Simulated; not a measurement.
# Sr2H2Tb2, HSE06: a self-consistent calculation at fixed positions

Program: an electronic-structure code (development build), plane waves with its own PAW datasets. The cell is a known structure type with other elements put in, at an estimated volume. It was generated, and needn't be a real material.

## Input

Lengths are in Å, energies in eV and positions fractional. Keys for the starting density, mixing and convergence are left out.

```yaml
crystal:
  lattice:
    - [4.136978, 0.0, 0.0]
    - [0.0, 4.136978, 0.0]
    - [0.0, 0.0, 7.99759]
  atoms:
    - { symbol: Sr, position: [0.0, 0.5, 0.2] }
    - { symbol: Sr, position: [0.5, 0.0, 0.8] }
    - { symbol: H, position: [0.0, 0.0, 0.0] }
    - { symbol: H, position: [0.5, 0.5, 0.0] }
    - { symbol: Tb, position: [0.0, 0.5, 0.7] }
    - { symbol: Tb, position: [0.5, 0.0, 0.3] }
kpoints:
  mp_grid: { grid: [3, 3, 1], shift: [0, 0, 0] }
magnetization:
  spin_polarized: false
scf:
  occupations: { method: fermi_dirac, width: 0.0325 }
hamiltonian:
  pseudopotentials: { kind: paw }
  xc: hse06
basis:
  ecutwfc: 420
```

## Result

The hybrid ran on the mesh above. Its free energy and density were then corrected to a 4×4×3 mesh, by adding the change that a PBE run showed between the two meshes.

- Free energy: -26997.5452 eV per cell, -4499.5909 eV per atom (its zero depends on the PAW datasets)
- Valence electrons: 60
- Spin: not polarised

Electrons near each atom are the smooth valence density's integral over a sphere (radii in Å: Sr 1.40, H 0.66, Tb 1.40). The spheres may overlap, only waves up to 11 Å⁻¹ are summed, and the values aren't ionic charges.

| Atom | Electrons |
|---|---|
| Sr 1 | 8.23 |
| Sr 2 | 8.23 |
| H 3 | 0.59 |
| H 4 | 0.59 |
| Tb 5 | 16.79 |
| Tb 6 | 16.79 |

Long-wave Fourier components of the smooth valence density, as its integral over the cell times exp(-iG·r), in electrons:

| h k l | d, Å | Re | Im |
|---|---|---|---|
| 0 0 1 | 7.998 | -3.48 | 0.00 |
| 0 0 2 | 3.999 | -30.6 | 0.00 |
| 0 1 1 | 3.675 | 0.00 | -14.3 |
| 0 1 -1 | 3.675 | 0.00 | 14.3 |
| 1 0 1 | 3.675 | 0.00 | 14.3 |
| 1 0 -1 | 3.675 | 0.00 | -14.3 |
| 1 1 0 | 2.925 | -29.4 | 0.00 |
| 1 -1 0 | 2.925 | -29.5 | 0.00 |
| 0 1 2 | 2.875 | 0.00 | 18.3 |
| 0 1 -2 | 2.875 | 0.00 | -18.3 |
| 1 0 2 | 2.875 | 0.00 | -18.3 |
| 1 0 -2 | 2.875 | 0.00 | 18.3 |
| 1 1 1 | 2.747 | 5.21 | 0.00 |
| 1 1 -1 | 2.747 | 5.21 | 0.00 |

This state isn't known to be the ground state.
